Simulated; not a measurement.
# Er4InSi4Ni2, PBE: a self-consistent calculation at fixed positions

Program: an electronic-structure code (development build), plane waves with its own PAW datasets. The cell is a known structure type with other elements put in, then strained and with its atoms displaced. It was generated, and needn't be a real material.

## Input

Lengths are in Å, energies in eV and positions fractional. Keys for the starting density, mixing and convergence are left out.

```yaml
crystal:
  lattice:
    - [-0.040637, 4.321249, 0.041038]
    - [7.793469, -2.234917, 0.014734]
    - [2.210148, -0.086152, -6.594283]
  atoms:
    - { symbol: Er, position: [0.447269, 0.833948, 0.369638] }
    - { symbol: Er, position: [0.582186, 0.172923, 0.605132] }
    - { symbol: Er, position: [0.409757, 0.702572, 0.950788] }
    - { symbol: Er, position: [0.644445, 0.307831, 0.049951] }
    - { symbol: In, position: [0.008005, 0.014894, 0.993476] }
    - { symbol: Si, position: [0.229357, 0.408066, 0.732716] }
    - { symbol: Si, position: [0.802333, 0.628953, 0.240507] }
    - { symbol: Si, position: [0.054502, 0.118715, 0.334121] }
    - { symbol: Si, position: [0.936615, 0.861244, 0.680587] }
    - { symbol: Ni, position: [0.193417, 0.43043, 0.333516] }
    - { symbol: Ni, position: [0.769007, 0.580726, 0.601796] }
kpoints:
  mp_grid: { grid: [4, 3, 3], shift: [0.0, 0.0, 0.0] }
magnetization:
  spin_polarized: false
scf:
  occupations: { method: fermi_dirac }
  lower_state_search: "off"
hamiltonian:
  pseudopotentials: { kind: paw }
  xc: pbe
basis:
  ecutwfc: 420
```

## Result

- Free energy: -68170.9346 eV per cell, -6197.3577 eV per atom (its zero depends on the PAW datasets)
- Energy extrapolated to zero smearing: -68169.8103 eV per cell
- Valence electrons: 153
- k-points at the start of the run: 19
- Spin: not polarised

Electrons near each atom are the smooth valence density's integral over a sphere (radii in Å: Er 1.40, In 1.40, Si 1.40, Ni 1.38). The spheres may overlap, only waves up to 11 Å⁻¹ are summed, and the values aren't ionic charges.

| Atom | Electrons |
|---|---|
| Er 1 | 20.05 |
| Er 2 | 20.00 |
| Er 3 | 20.12 |
| Er 4 | 20.02 |
| In 5 | 11.57 |
| Si 6 | 3.23 |
| Si 7 | 3.39 |
| Si 8 | 3.40 |
| Si 9 | 3.36 |
| Ni 10 | 17.51 |
| Ni 11 | 17.64 |

Long-wave Fourier components of the smooth valence density, as its integral over the cell times exp(-iG·r), in electrons:

| h k l | d, Å | Re | Im |
|---|---|---|---|
| 0 1 0 | 7.381 | -12.8 | 0.88 |
| 0 0 1 | 6.603 | -5.14 | -6.38 |
| 0 1 1 | 5.930 | 3.31 | 1.95 |
| 0 1 -1 | 4.298 | 2.92 | -4.10 |
| 1 -1 0 | 4.160 | -18.7 | 5.31 |
| 1 0 0 | 4.133 | -35.0 | 7.66 |
| 0 2 1 | 3.762 | 21.8 | 2.24 |
| 1 -1 -1 | 3.703 | -14.0 | 0.62 |
| 0 2 0 | 3.691 | -16.6 | -0.63 |
| 1 0 1 | 3.618 | -18.3 | -5.73 |
| 0 1 2 | 3.442 | -25.2 | 3.26 |
| 1 0 -1 | 3.399 | 22.7 | -1.96 |
| 1 -1 1 | 3.361 | 31.7 | 9.30 |
| 0 0 2 | 3.302 | 28.6 | -0.60 |

This state isn't known to be the ground state.
